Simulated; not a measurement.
# S2CrCu, a composed functional: a self-consistent calculation at fixed positions

Program: an electronic-structure code (development build), plane waves with its own PAW datasets. The cell matches entry 1537383 of the Crystallography Open Database, at 1.026 times its volume per atom.

## Input

Lengths are in Å, energies in eV and positions fractional. Keys for the starting density, mixing and convergence are left out.

```yaml
crystal:
  lattice:
    - [1.760961, 3.050072, 0.0]
    - [-1.760961, 3.050072, 0.0]
    - [-1.760961, 1.016687, 6.343896]
  atoms:
    - { symbol: S, position: [0.26, 0.48, 0.78] }
    - { symbol: Cr, position: [0.86, 0.28, 0.58], spin: 3.0 }
    - { symbol: S, position: [0.13, 0.74, 0.39] }
    - { symbol: Cu, position: [0.0, 0.0, 0.0], spin: 1.0 }
kpoints:
  mp_grid: { grid: [6, 6, 3], shift: [0, 0, 0] }
magnetization:
  spin_polarized: true
scf:
  occupations: { method: gaussian, width: 0.0568 }
hamiltonian:
  pseudopotentials: { kind: paw }
  xc: { exchange: pbesol, correlation: pbesol, exx: { coeff: 0.29 } }
basis:
  ecutwfc: 420
```

## Result

- Free energy: -11741.8468 eV per cell, -2935.4617 eV per atom (its zero depends on the PAW datasets)
- Energy extrapolated to zero smearing: -11741.8468 eV per cell
- Valence electrons: 45
- k-points at the start of the run: 34
- Spin: collinear
- Total spin moment of the cell: about 3.0 μB

Electrons near each atom are the smooth valence density's integral over a sphere (radii in Å: S 1.32, Cr 1.40, Cu 1.40). The spheres may overlap, only waves up to 11 Å⁻¹ are summed, and the values aren't ionic charges. The spin moments are the program's own, from other spheres that don't overlap.

| Atom | Electrons | Spin moment, μB |
|---|---|---|
| S 1 | 5.62 | -0.07 |
| Cr 2 | 13.59 | 2.88 |
| S 3 | 5.50 | -0.17 |
| Cu 4 | 18.42 | 0.01 |

Long-wave Fourier components of the smooth valence density, as its integral over the cell times exp(-iG·r), in electrons:

| h k l | d, Å | Re | Im |
|---|---|---|---|
| 0 0 1 | 6.344 | 3.85 | 7.71 |
| 0 0 2 | 3.172 | 18.0 | -4.27 |
| 0 1 1 | 3.012 | 22.3 | 2.66 |
| 1 0 0 | 3.012 | 22.3 | 2.66 |
| 1 1 0 | 3.012 | 22.3 | -2.66 |
| 0 1 0 | 2.905 | 10.1 | -6.86 |
| 1 0 -1 | 2.905 | 10.1 | -6.86 |
| 1 1 1 | 2.905 | 10.1 | 6.86 |
| 0 1 2 | 2.568 | 5.73 | -3.29 |
| 1 0 1 | 2.568 | 5.73 | -3.29 |
| 1 1 -1 | 2.568 | 5.73 | 3.29 |
| 1 1 2 | 2.380 | 9.19 | -7.68 |
| 0 1 -1 | 2.380 | 9.19 | 7.68 |
| 1 0 -2 | 2.380 | 9.19 | 7.68 |

This state isn't known to be the ground state.
